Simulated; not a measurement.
# F6MoCa, r2SCAN with spin-orbit coupling: a self-consistent calculation at fixed positions

Program: an electronic-structure code (development build), plane waves with its own PAW datasets. The cell is a known structure type with other elements put in, then strained and with its atoms displaced. It was generated, and needn't be a real material.

## Input

Lengths are in Å, energies in eV and positions fractional. Keys for the starting density, mixing and convergence are left out.

```yaml
crystal:
  lattice:
    - [0.047234, 4.168418, 4.169291]
    - [4.191452, -0.010623, 4.227147]
    - [4.196697, 4.231519, -0.015867]
  atoms:
    - { symbol: F, position: [0.783409, 0.215635, 0.20543] }
    - { symbol: F, position: [0.207983, 0.792564, 0.209082] }
    - { symbol: F, position: [0.208023, 0.787097, 0.788191] }
    - { symbol: F, position: [0.786771, 0.215776, 0.791557] }
    - { symbol: F, position: [0.215214, 0.215988, 0.785783] }
    - { symbol: F, position: [0.788374, 0.7888, 0.206012] }
    - { symbol: Mo, position: [0.004518, 0.999476, 0.997474], spin: 2, spin_axis: [0.70418, 0.71002, -0.00266] }
    - { symbol: Ca, position: [0.500962, 0.501259, 0.496701] }
kpoints:
  mp_grid: { grid: [4, 4, 4], shift: [0.0, 0.5, 0.5] }
magnetization:
  noncollinear: true
  spin_orbit: true
scf:
  occupations: { method: fermi_dirac }
hamiltonian:
  pseudopotentials: { kind: paw_fr }
  xc: r2scan
basis:
  ecutwfc: 500
```

## Result

- Free energy: -11646.3661 eV per cell, -1455.7958 eV per atom (its zero depends on the PAW datasets)
- Energy extrapolated to zero smearing: -11646.3283 eV per cell
- Valence electrons: 66
- k-points at the start of the run: 64
- Spin: spinor wavefunctions
- Total spin moment of the cell: about (1.4, 1.4, 0.0) μB

Electrons near each atom are the smooth valence density's integral over a sphere (radii in Å: F 0.96, Mo 1.40, Ca 1.40). The spheres may overlap, only waves up to 11 Å⁻¹ are summed, and the values aren't ionic charges. The spin moments are the program's own, under a smooth weight round each atom that overlaps its neighbours', so an atom can show some of a neighbour's spin and they needn't add up to the total.

| Atom | Electrons | Spin moment (x, y, z), μB |
|---|---|---|
| F 1 | 6.89 | 0.13, 0.14, 0.00 |
| F 2 | 6.90 | 0.14, 0.14, 0.00 |
| F 3 | 6.89 | 0.14, 0.14, 0.00 |
| F 4 | 6.87 | 0.13, 0.13, 0.00 |
| F 5 | 6.87 | 0.18, 0.18, 0.00 |
| F 6 | 6.87 | 0.18, 0.18, 0.00 |
| Mo 7 | 15.56 | 0.93, 0.93, 0.00 |
| Ca 8 | 8.27 | 0.02, 0.02, 0.00 |

Long-wave Fourier components of the smooth valence density, as its integral over the cell times exp(-iG·r), in electrons:

| h k l | d, Å | Re | Im |
|---|---|---|---|
| 0 0 1 | 4.875 | 13.0 | 0.17 |
| 0 1 0 | 4.866 | 12.1 | -0.08 |
| 1 1 1 | 4.851 | 12.4 | -0.05 |
| 1 0 0 | 4.778 | 12.2 | -0.13 |
| 1 1 0 | 4.205 | 30.4 | 0.07 |
| 1 0 1 | 4.205 | 30.8 | 0.60 |
| 0 1 1 | 4.170 | 30.6 | -0.08 |
| 0 1 -1 | 3.000 | 4.68 | 0.06 |
| 1 1 2 | 2.980 | 4.98 | 0.05 |
| 1 2 1 | 2.976 | 4.29 | -0.61 |
| 2 1 1 | 2.947 | 4.39 | 0.51 |
| 1 0 -1 | 2.946 | 4.50 | 0.02 |
| 1 -1 0 | 2.942 | 4.49 | -0.95 |
| 1 0 2 | 2.552 | 0.10 | 0.04 |

This state isn't known to be the ground state.
